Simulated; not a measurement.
# O, a composed functional: a self-consistent calculation at fixed positions

Program: an electronic-structure code (development build), plane waves with its own PAW datasets. The system is an isolated atom, molecule or cluster in a periodic box.

## Input

Lengths are in Å, energies in eV and positions fractional. Keys for the starting density, mixing and convergence are left out.

```yaml
crystal:
  lattice:
    - [11.018917, 0.0, 0.0]
    - [0.0, 11.341631, 0.0]
    - [0.0, 0.0, 10.73391]
  atoms:
    - { symbol: O, position: [0.004415, 0.466272, 0.448174] }
kpoints:
  mp_grid: { grid: [1, 1, 1], shift: [0.0, 0.0, 0.0] }
magnetization:
  spin_polarized: false
scf:
  occupations: { method: cold, width: 0.2248 }
  lower_state_search: "off"
hamiltonian:
  pseudopotentials: { kind: paw }
  xc: { exchange: { rpbe: 0.25, rpw86: 0.75 }, correlation: lyp }
basis:
  ecutwfc: 420
```

## Result

- Free energy: -565.8825 eV per cell, -565.8825 eV per atom (its zero depends on the PAW datasets)
- Energy extrapolated to zero smearing: -565.8276 eV per cell
- Valence electrons: 6
- k-points at the start of the run: 1
- Spin: not polarised

Electrons near each atom are the smooth valence density's integral over a sphere (radii in Å: O 0.95). The spheres may overlap, only waves up to 11 Å⁻¹ are summed, and the values aren't ionic charges.

| Atom | Electrons |
|---|---|
| O 1 | 4.98 |

Long-wave Fourier components of the smooth valence density, as its integral over the cell times exp(-iG·r), in electrons:

| h k l | d, Å | Re | Im |
|---|---|---|---|
| 0 1 0 | 11.342 | -5.70 | -1.23 |
| 1 0 0 | 11.019 | 5.82 | -0.16 |
| 0 0 1 | 10.734 | -5.51 | -1.86 |
| 1 1 0 | 7.903 | -5.57 | -1.04 |
| 1 -1 0 | 7.903 | -5.50 | 1.35 |
| 0 1 1 | 7.796 | 4.86 | 2.90 |
| 0 1 -1 | 7.796 | 5.62 | -0.64 |
| 1 0 1 | 7.689 | -5.40 | -1.66 |
| 1 0 -1 | 7.689 | -5.30 | 1.96 |
| 1 1 1 | 6.364 | 4.80 | 2.68 |
| 1 1 -1 | 6.364 | 5.44 | -0.78 |
| 1 -1 1 | 6.364 | 5.48 | 0.47 |
| 1 -1 -1 | 6.364 | 4.64 | -2.94 |
| 0 2 0 | 5.671 | 4.90 | 2.21 |

This state isn't known to be the ground state.
